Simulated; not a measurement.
# BrAsBi2O4, r2SCAN: a self-consistent calculation at fixed positions

Program: an electronic-structure code (development build), plane waves with its own PAW datasets. The cell is a known structure type with other elements put in, at an estimated volume. It was generated, and needn't be a real material.

## Input

Lengths are in Å, energies in eV and positions fractional. Keys for the starting density, mixing and convergence are left out.

```yaml
crystal:
  lattice:
    - [3.845772, 0.0, 0.0]
    - [0.0, 3.845772, 0.0]
    - [0.0, 0.0, 9.046675]
  atoms:
    - { symbol: Br, position: [0.0, 0.0, 0.5] }
    - { symbol: As, position: [0.0, 0.0, 0.0] }
    - { symbol: Bi, position: [0.5, 0.5, 0.7256] }
    - { symbol: Bi, position: [0.5, 0.5, 0.2744] }
    - { symbol: O, position: [0.5, 0.0, 0.841] }
    - { symbol: O, position: [0.0, 0.5, 0.841] }
    - { symbol: O, position: [0.5, 0.0, 0.159] }
    - { symbol: O, position: [0.0, 0.5, 0.159] }
kpoints:
  mp_grid: { grid: [5, 5, 2], shift: [0.0, 0.0, 0.5] }
magnetization:
  spin_polarized: false
scf:
  occupations: { method: fermi_dirac, width: 0.0386 }
  lower_state_search: "off"
hamiltonian:
  pseudopotentials: { kind: paw }
  xc: r2scan
basis:
  ecutwfc: 500
```

## Result

- Free energy: -34751.2760 eV per cell, -4343.9095 eV per atom (its zero depends on the PAW datasets)
- Energy extrapolated to zero smearing: -34751.2760 eV per cell
- Valence electrons: 76
- k-points at the start of the run: 6
- Spin: not polarised

Electrons near each atom are the smooth valence density's integral over a sphere (radii in Å: Br 1.40, As 1.40, Bi 1.40, O 0.95). The spheres may overlap, only waves up to 11 Å⁻¹ are summed, and the values aren't ionic charges.

| Atom | Electrons |
|---|---|
| Br 1 | 6.13 |
| As 2 | 13.34 |
| Bi 3 | 12.80 |
| Bi 4 | 12.80 |
| O 5 | 5.67 |
| O 6 | 5.67 |
| O 7 | 5.67 |
| O 8 | 5.67 |

Long-wave Fourier components of the smooth valence density, as its integral over the cell times exp(-iG·r), in electrons:

| h k l | d, Å | Re | Im |
|---|---|---|---|
| 0 0 1 | 9.047 | 16.2 | 0.00 |
| 0 0 2 | 4.523 | -12.6 | 0.00 |
| 0 1 0 | 3.846 | -3.97 | 0.00 |
| 1 0 0 | 3.846 | -3.97 | 0.00 |
| 0 1 1 | 3.539 | 9.97 | 0.00 |
| 0 1 -1 | 3.539 | 9.97 | 0.00 |
| 1 0 1 | 3.539 | 9.97 | 0.00 |
| 1 0 -1 | 3.539 | 9.97 | 0.00 |
| 0 0 3 | 3.016 | -3.84 | 0.00 |
| 0 1 2 | 2.930 | 27.0 | 0.00 |
| 0 1 -2 | 2.930 | 27.0 | 0.00 |
| 1 0 2 | 2.930 | 27.0 | 0.00 |
| 1 0 -2 | 2.930 | 27.0 | 0.00 |
| 1 1 0 | 2.719 | 8.78 | 0.00 |

This state isn't known to be the ground state.
